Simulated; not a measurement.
# Zn2Fe4O8, PBE +U: a self-consistent calculation at fixed positions

Program: an electronic-structure code (development build), plane waves with its own PAW datasets. The cell matches entry 1010130 of the Crystallography Open Database, at 0.972 times its volume per atom.

## Input

Lengths are in Å, energies in eV and positions fractional. Keys for the starting density, mixing and convergence are left out.

```yaml
crystal:
  lattice:
    - [0.0, 4.13550662, 4.13550662]
    - [4.13550662, 0.0, 4.13550662]
    - [4.13550662, 4.13550662, 0.0]
  atoms:
    - { symbol: Zn, position: [0.0, 0.0, 0.0] }
    - { symbol: Zn, position: [0.25, 0.25, 0.25] }
    - { symbol: Fe, position: [0.625, 0.625, 0.625] }
    - { symbol: Fe, position: [0.125, 0.625, 0.625] }
    - { symbol: Fe, position: [0.625, 0.625, 0.125] }
    - { symbol: Fe, position: [0.625, 0.125, 0.625] }
    - { symbol: O, position: [0.375, 0.375, 0.375] }
    - { symbol: O, position: [0.375, 0.875, 0.875] }
    - { symbol: O, position: [0.375, 0.375, 0.875] }
    - { symbol: O, position: [0.875, 0.375, 0.875] }
    - { symbol: O, position: [0.875, 0.375, 0.375] }
    - { symbol: O, position: [0.875, 0.875, 0.875] }
    - { symbol: O, position: [0.375, 0.875, 0.375] }
    - { symbol: O, position: [0.875, 0.875, 0.375] }
kpoints:
  mp_grid: { grid: [4, 4, 4], shift: [0.0, 0.0, 0.0] }
magnetization:
  spin_polarized: true
scf:
  occupations: { method: fermi_dirac }
hamiltonian:
  pseudopotentials: { kind: paw }
  xc: pbe
  hubbard:
    projectors: all-electron-ortho-atomic
    sites:
      - { species: Fe, l: d, u_eff: 5.45 }
      - { species: O, l: p, u_eff: 4.74 }
basis:
  ecutwfc: 420
```

## Result

- Free energy: -29074.9459 eV per cell, -2076.7819 eV per atom (its zero depends on the PAW datasets)
- Energy extrapolated to zero smearing: -29074.9459 eV per cell
- Valence electrons: 136
- k-points at the start of the run: 8
- Spin: collinear
- Total spin moment of the cell: about 20.0 μB

Electrons near each atom are the smooth valence density's integral over a sphere (radii in Å: Zn 1.40, Fe 1.40, O 0.95). The spheres may overlap, only waves up to 11 Å⁻¹ are summed, and the values aren't ionic charges. The spin moments are the program's own, from other spheres that don't overlap.

| Atom | Electrons | Spin moment, μB |
|---|---|---|
| Zn 1 | 13.15 | 0.07 |
| Zn 2 | 13.15 | 0.07 |
| Fe 3 | 15.50 | 4.08 |
| Fe 4 | 15.50 | 4.08 |
| Fe 5 | 15.50 | 4.08 |
| Fe 6 | 15.50 | 4.08 |
| O 7 | 5.84 | 0.26 |
| O 8 | 5.84 | 0.26 |
| O 9 | 5.84 | 0.26 |
| O 10 | 5.84 | 0.26 |
| O 11 | 5.84 | 0.26 |
| O 12 | 5.84 | 0.26 |
| O 13 | 5.84 | 0.26 |
| O 14 | 5.84 | 0.26 |

Long-wave Fourier components of the smooth valence density, as its integral over the cell times exp(-iG·r), in electrons:

| h k l | d, Å | Re | Im |
|---|---|---|---|
| 0 0 1 | 4.775 | -8.84 | 8.84 |
| 0 1 0 | 4.775 | -8.84 | 8.84 |
| 1 0 0 | 4.775 | -8.84 | 8.84 |
| 1 1 1 | 4.775 | -8.84 | -8.84 |
| 0 1 -1 | 2.924 | 16.5 | 0.00 |
| 1 0 -1 | 2.924 | 16.5 | 0.00 |
| 1 1 2 | 2.924 | 16.5 | 0.00 |
| 1 2 1 | 2.924 | 16.5 | 0.00 |
| 1 -1 0 | 2.924 | 16.5 | 0.00 |
| 2 1 1 | 2.924 | 16.5 | 0.00 |
| 0 1 2 | 2.494 | 21.5 | 21.5 |
| 0 2 1 | 2.494 | 21.5 | 21.5 |
| 1 0 2 | 2.494 | 21.5 | 21.5 |
| 1 1 -1 | 2.494 | 21.5 | -21.5 |

This state isn't known to be the ground state.
